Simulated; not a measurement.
# H2Y2CHo, PBE +U: a self-consistent calculation at fixed positions

Program: an electronic-structure code (development build), plane waves with its own PAW datasets. The cell is a crystal's, with a point defect. It was generated, and needn't be a real material.

## Input

Lengths are in Å, energies in eV and positions fractional. Keys for the starting density, mixing and convergence are left out.

```yaml
crystal:
  lattice:
    - [2.052455, 3.555925, 0.011934]
    - [-2.095723, 3.580905, -0.038897]
    - [0.083393, -0.025539, 6.918787]
  atoms:
    - { symbol: H, position: [0.34269, 0.333603, 0.604995] }
    - { symbol: H, position: [0.670106, 0.690997, 0.400837] }
    - { symbol: "Y", position: [0.285367, 0.371096, 0.237618] }
    - { symbol: "Y", position: [0.638471, 0.639681, 0.767781] }
    - { symbol: C, position: [0.992157, 0.019792, 0.976843] }
    - { symbol: Ho, position: [0.028367, 0.037728, 0.485948], spin: 4.0 }
kpoints:
  mp_grid: { grid: [5, 5, 3], shift: [0.5, 0.5, 0.0] }
magnetization:
  spin_polarized: true
  magnetic_field: -56.54
scf:
  occupations: { method: fermi_dirac }
hamiltonian:
  pseudopotentials: { kind: paw }
  xc: pbe
  hubbard:
    projectors: all-electron-ortho-atomic
    sites: [{ species: Ho, l: f, u: 3.41, j: 0.81 }]
basis:
  ecutwfc: 420
```

## Result

- Free energy: -19297.6033 eV per cell, -3216.2672 eV per atom (its zero depends on the PAW datasets)
- Energy extrapolated to zero smearing: -19297.5456 eV per cell
- Valence electrons: 49
- k-points at the start of the run: 38
- Spin: collinear
- Total spin moment of the cell: about -3.5 μB

Electrons near each atom are the smooth valence density's integral over a sphere (radii in Å: H 0.66, Y 1.40, C 1.06, Ho 1.40). The spheres may overlap, only waves up to 11 Å⁻¹ are summed, and the values aren't ionic charges. The spin moments are the program's own, from other spheres that don't overlap.

| Atom | Electrons | Spin moment, μB |
|---|---|---|
| H 1 | 0.62 | 0.00 |
| H 2 | 0.62 | -0.01 |
| Y 3 | 8.91 | -0.05 |
| Y 4 | 8.87 | -0.03 |
| C 5 | 3.26 | 0.04 |
| Ho 6 | 19.29 | -3.06 |

Eigenvalues of the Hubbard occupation matrices (spin up; spin down):

- Ho 6 4f: 0.00 0.00 0.00 0.95 0.97 0.97 0.98; 0.98 0.98 0.98 0.99 0.99 0.99 1.00

Long-wave Fourier components of the smooth valence density, as its integral over the cell times exp(-iG·r), in electrons:

| h k l | d, Å | Re | Im |
|---|---|---|---|
| 0 0 1 | 6.917 | -14.9 | -1.14 |
| 0 1 0 | 3.604 | 8.56 | -3.61 |
| 1 1 0 | 3.568 | 11.3 | -7.21 |
| 1 0 0 | 3.567 | 11.5 | -3.85 |
| 0 0 2 | 3.459 | 5.87 | 3.82 |
| 0 1 -1 | 3.229 | -3.63 | 3.77 |
| 1 0 1 | 3.193 | -20.5 | -0.62 |
| 1 1 -1 | 3.180 | -19.0 | 3.80 |
| 0 1 1 | 3.164 | -19.1 | 2.49 |
| 1 1 1 | 3.162 | -1.27 | 6.53 |
| 1 0 -1 | 3.148 | -2.19 | 5.84 |
| 0 1 -2 | 2.527 | 20.0 | -5.57 |
| 1 0 2 | 2.505 | 14.6 | 1.11 |
| 1 1 -2 | 2.493 | 11.8 | -6.77 |

This state isn't known to be the ground state. An open f shell has many self-consistent states, and a run often ends in a higher one.
